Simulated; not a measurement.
# Y2Ge2Ti2, a composed functional: a self-consistent calculation at fixed positions

Program: an electronic-structure code (development build), plane waves with its own PAW datasets. The cell is strained, with displaced atoms. It was generated, and needn't be a real material.

## Input

Lengths are in Å, energies in eV and positions fractional. Keys for the starting density, mixing and convergence are left out.

```yaml
crystal:
  lattice:
    - [4.115749, -0.006817, 0.006365]
    - [-0.006817, 4.152699, -0.000458]
    - [0.011995, -0.000863, 7.759905]
  atoms:
    - { symbol: "Y", position: [0.246051, 0.231517, 0.686325] }
    - { symbol: "Y", position: [0.766214, 0.730276, 0.303214] }
    - { symbol: Ge, position: [0.220034, 0.296973, 0.259093] }
    - { symbol: Ge, position: [0.755458, 0.735406, 0.722588] }
    - { symbol: Ti, position: [0.730631, 0.27525, 0.993955] }
    - { symbol: Ti, position: [0.301096, 0.846104, 0.963583] }
kpoints:
  mp_grid: { grid: [3, 3, 2], shift: [0, 0, 0] }
magnetization:
  spin_polarized: false
scf:
  occupations: { method: cold, width: 0.0278 }
hamiltonian:
  pseudopotentials: { kind: paw }
  xc: { exchange: pbe, correlation: pbe, exx: { coeff: 0.053 } }
basis:
  ecutwfc: 420
```

## Result

The hybrid ran on the mesh above. Its free energy and density were then corrected to a 5×4×3 mesh, by adding the change that a PBE run showed between the two meshes.

- Free energy: -21290.0402 eV per cell, -3548.3400 eV per atom (its zero depends on the PAW datasets)
- Valence electrons: 74
- k-points at the start of the run: 10
- Spin: not polarised

Electrons near each atom are the smooth valence density's integral over a sphere (radii in Å: Y 1.40, Ge 1.40, Ti 1.40). The spheres may overlap, only waves up to 11 Å⁻¹ are summed, and the values aren't ionic charges.

| Atom | Electrons |
|---|---|
| Y 1 | 8.97 |
| Y 2 | 8.90 |
| Ge 3 | 13.07 |
| Ge 4 | 13.10 |
| Ti 5 | 10.84 |
| Ti 6 | 10.92 |

Long-wave Fourier components of the smooth valence density, as its integral over the cell times exp(-iG·r), in electrons:

| h k l | d, Å | Re | Im |
|---|---|---|---|
| 0 0 1 | 7.760 | 11.8 | 2.52 |
| 0 1 0 | 4.153 | -0.68 | -1.10 |
| 1 0 0 | 4.116 | -0.54 | 0.54 |
| 0 0 2 | 3.880 | -15.0 | 1.39 |
| 0 1 -1 | 3.662 | 13.9 | -7.10 |
| 0 1 1 | 3.661 | -6.49 | 2.24 |
| 1 0 1 | 3.641 | -11.8 | -3.05 |
| 1 0 -1 | 3.631 | 3.63 | 2.50 |
| 1 -1 0 | 2.928 | 14.3 | -2.25 |
| 1 1 0 | 2.918 | -17.9 | -6.20 |
| 0 1 -2 | 2.835 | 10.3 | -2.84 |
| 0 1 2 | 2.835 | 1.93 | -1.17 |
| 1 0 2 | 2.828 | -5.11 | 0.14 |
| 1 0 -2 | 2.819 | -5.57 | 1.65 |

This state isn't known to be the ground state.
